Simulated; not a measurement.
# PbNiF6, a composed functional: a self-consistent calculation at fixed positions

Program: an electronic-structure code (development build), plane waves with its own PAW datasets. The cell is strained, with displaced atoms. It was generated, and needn't be a real material.

## Input

Lengths are in Å, energies in eV and positions fractional. Keys for the starting density, mixing and convergence are left out.

```yaml
crystal:
  lattice:
    - [2.658335, 4.493432, -0.083053]
    - [-2.655529, 4.491812, 0.017693]
    - [-0.091175, -3.028878, 4.85725]
  atoms:
    - { symbol: Pb, position: [0.523924, 0.503001, 0.522093] }
    - { symbol: Ni, position: [0.970486, 0.019076, 0.009274] }
    - { symbol: F, position: [0.273935, 0.610586, 0.769775] }
    - { symbol: F, position: [0.922158, 0.226675, 0.753203] }
    - { symbol: F, position: [0.607865, 0.871997, 0.744623] }
    - { symbol: F, position: [0.7602, 0.441281, 0.272952] }
    - { symbol: F, position: [0.132376, 0.782486, 0.252411] }
    - { symbol: F, position: [0.393579, 0.13765, 0.301712] }
kpoints:
  mp_grid: { grid: [4, 4, 4], shift: [0.0, 0.5, 0.0] }
magnetization:
  spin_polarized: false
scf:
  occupations: { method: fermi_dirac, width: 0.0103 }
  lower_state_search: "off"
hamiltonian:
  pseudopotentials: { kind: paw }
  xc: { exchange: { pbe: 0.45, slater: 0.55 }, correlation: vwn5 }
basis:
  ecutwfc: 420
```

## Result

- Free energy: -22424.4077 eV per cell, -2803.0510 eV per atom (its zero depends on the PAW datasets)
- Energy extrapolated to zero smearing: -22424.4063 eV per cell
- Valence electrons: 74
- k-points at the start of the run: 32
- Spin: not polarised

Electrons near each atom are the smooth valence density's integral over a sphere (radii in Å: Pb 1.40, Ni 1.38, F 0.96). The spheres may overlap, only waves up to 11 Å⁻¹ are summed, and the values aren't ionic charges.

| Atom | Electrons |
|---|---|
| Pb 1 | 12.39 |
| Ni 2 | 17.30 |
| F 3 | 6.65 |
| F 4 | 6.68 |
| F 5 | 6.75 |
| F 6 | 6.64 |
| F 7 | 6.68 |
| F 8 | 6.68 |

Long-wave Fourier components of the smooth valence density, as its integral over the cell times exp(-iG·r), in electrons:

| h k l | d, Å | Re | Im |
|---|---|---|---|
| 0 0 1 | 4.832 | 3.06 | 0.83 |
| 0 1 0 | 4.392 | 5.29 | -0.19 |
| 1 0 0 | 4.312 | 4.80 | 2.62 |
| 1 1 -1 | 4.308 | 7.78 | 2.27 |
| 1 0 -1 | 3.938 | 27.7 | 3.27 |
| 0 1 -1 | 3.824 | 25.1 | 1.00 |
| 1 1 0 | 3.794 | 26.6 | -3.64 |
| 0 1 1 | 2.876 | 16.4 | -0.77 |
| 1 1 -2 | 2.841 | 16.1 | 7.06 |
| 1 0 1 | 2.787 | 18.4 | -0.87 |
| 1 -1 0 | 2.655 | 8.50 | 3.36 |
| 2 1 -1 | 2.609 | 5.49 | 3.66 |
| 1 2 -1 | 2.608 | -0.87 | 2.22 |
| 1 0 -2 | 2.494 | 3.47 | 5.40 |

This state isn't known to be the ground state.
